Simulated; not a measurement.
# As4Se6, r2SCAN: a self-consistent calculation at fixed positions

Program: an electronic-structure code (development build), plane waves with its own PAW datasets. The cell is strained, with displaced atoms. It was generated, and needn't be a real material.

## Input

Lengths are in Å, energies in eV and positions fractional. Keys for the starting density, mixing and convergence are left out.

```yaml
crystal:
  lattice:
    - [0.050683, 3.862471, 0.01728]
    - [6.857446, -1.8404, -0.001854]
    - [0.826013, -0.031942, -9.38676]
  atoms:
    - { symbol: As, position: [0.204894, 0.400931, 0.857794] }
    - { symbol: As, position: [0.780313, 0.580979, 0.138698] }
    - { symbol: As, position: [0.593013, 0.204112, 0.552197] }
    - { symbol: As, position: [0.382942, 0.773767, 0.454766] }
    - { symbol: Se, position: [0.023781, 0.060689, 0.728319] }
    - { symbol: Se, position: [0.972488, 0.932402, 0.265304] }
    - { symbol: Se, position: [0.78366, 0.578373, 0.671534] }
    - { symbol: Se, position: [0.23835, 0.447677, 0.32248] }
    - { symbol: Se, position: [0.387145, 0.762808, 0.954093] }
    - { symbol: Se, position: [0.635737, 0.263816, 0.031333] }
kpoints:
  mp_grid: { grid: [5, 3, 2], shift: [0.0, 0.5, 0.0] }
magnetization:
  spin_polarized: false
scf:
  occupations: { method: methfessel_paxton, width: 0.1571 }
  lower_state_search: "off"
hamiltonian:
  pseudopotentials: { kind: paw }
  xc: r2scan
basis:
  ecutwfc: 500
```

## Result

- Free energy: -52326.5767 eV per cell, -5232.6577 eV per atom (its zero depends on the PAW datasets)
- Energy extrapolated to zero smearing: -52326.5774 eV per cell
- Valence electrons: 156
- k-points at the start of the run: 16
- Spin: not polarised

Electrons near each atom are the smooth valence density's integral over a sphere (radii in Å: As 1.40, Se 1.40). The spheres may overlap, only waves up to 11 Å⁻¹ are summed, and the values aren't ionic charges.

| Atom | Electrons |
|---|---|
| As 1 | 13.74 |
| As 2 | 13.78 |
| As 3 | 13.59 |
| As 4 | 13.58 |
| Se 5 | 14.80 |
| Se 6 | 14.80 |
| Se 7 | 14.80 |
| Se 8 | 14.89 |
| Se 9 | 14.83 |
| Se 10 | 14.97 |

Long-wave Fourier components of the smooth valence density, as its integral over the cell times exp(-iG·r), in electrons:

| h k l | d, Å | Re | Im |
|---|---|---|---|
| 0 0 1 | 9.387 | 3.11 | 1.79 |
| 0 1 0 | 6.855 | -17.0 | 2.00 |
| 0 1 1 | 5.780 | 2.00 | 0.35 |
| 0 1 -1 | 5.320 | -22.9 | -5.15 |
| 0 0 2 | 4.694 | -2.67 | -0.42 |
| 0 1 2 | 4.040 | -7.94 | -1.51 |
| 1 0 0 | 3.743 | -2.11 | 0.21 |
| 0 1 -2 | 3.725 | 4.91 | -0.64 |
| 1 -1 0 | 3.691 | 3.03 | -0.55 |
| 1 0 1 | 3.495 | -1.76 | 3.23 |
| 1 -1 -1 | 3.473 | -0.21 | 0.37 |
| 1 0 -1 | 3.459 | -0.29 | 2.28 |
| 0 2 0 | 3.428 | -1.37 | 0.34 |
| 1 -1 1 | 3.398 | -2.41 | -1.03 |

This state isn't known to be the ground state.
